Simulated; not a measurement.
# S4Ta4, HSE06: a self-consistent calculation at fixed positions

Program: an electronic-structure code (development build), plane waves with its own PAW datasets. The cell is a known structure type with other elements put in, then strained and with its atoms displaced. It was generated, and needn't be a real material.

## Input

Lengths are in Å, energies in eV and positions fractional. Keys for the starting density, mixing and convergence are left out.

```yaml
crystal:
  lattice:
    - [5.824215, -0.000378, 0.000226]
    - [-0.000214, 3.292396, 0.000166]
    - [0.000225, 0.000292, 5.796595]
  atoms:
    - { symbol: S, position: [0.214354, 0.252396, 0.419238] }
    - { symbol: S, position: [0.276617, 0.763384, 0.924327] }
    - { symbol: S, position: [0.728829, 0.22741, 0.084714] }
    - { symbol: S, position: [0.769831, 0.746341, 0.569478] }
    - { symbol: Ta, position: [0.008316, 0.27384, 0.823717] }
    - { symbol: Ta, position: [0.493949, 0.729915, 0.325652] }
    - { symbol: Ta, position: [0.514722, 0.241996, 0.690804] }
    - { symbol: Ta, position: [0.994238, 0.769997, 0.186565] }
kpoints:
  mp_grid: { grid: [2, 4, 2], shift: [0, 0, 0] }
magnetization:
  spin_polarized: false
scf:
  occupations: { method: fermi_dirac }
hamiltonian:
  pseudopotentials: { kind: paw }
  xc: hse06
basis:
  ecutwfc: 420
```

## Result

The hybrid ran on the mesh above. Its free energy and density were then corrected to a 3×6×3 mesh, by adding the change that a PBE run showed between the two meshes.

- Free energy: -43344.5479 eV per cell, -5418.0685 eV per atom (its zero depends on the PAW datasets)
- Valence electrons: 76
- k-points at the start of the run: 12
- Spin: not polarised

Electrons near each atom are the smooth valence density's integral over a sphere (radii in Å: S 1.32, Ta 1.40). The spheres may overlap, only waves up to 11 Å⁻¹ are summed, and the values aren't ionic charges.

| Atom | Electrons |
|---|---|
| S 1 | 6.04 |
| S 2 | 6.13 |
| S 3 | 6.17 |
| S 4 | 6.24 |
| Ta 5 | 11.96 |
| Ta 6 | 12.03 |
| Ta 7 | 11.92 |
| Ta 8 | 12.08 |

Long-wave Fourier components of the smooth valence density, as its integral over the cell times exp(-iG·r), in electrons:

| h k l | d, Å | Re | Im |
|---|---|---|---|
| 1 0 0 | 5.824 | 0.26 | 0.52 |
| 0 0 1 | 5.797 | 0.01 | -0.37 |
| 1 0 1 | 4.109 | 12.6 | -1.36 |
| 1 0 -1 | 4.108 | 12.8 | 0.35 |
| 0 1 0 | 3.292 | -0.16 | 0.03 |
| 2 0 0 | 2.912 | 16.1 | -1.24 |
| 0 0 2 | 2.898 | -10.7 | 1.42 |
| 1 -1 0 | 2.866 | -0.02 | 0.54 |
| 1 1 0 | 2.866 | 0.50 | -0.02 |
| 0 1 1 | 2.863 | 18.8 | -1.59 |
| 0 1 -1 | 2.863 | -17.4 | -0.28 |
| 2 0 1 | 2.602 | 1.16 | 0.69 |
| 2 0 -1 | 2.602 | -0.99 | 0.39 |
| 1 0 2 | 2.595 | 7.39 | -0.30 |

This state isn't known to be the ground state.
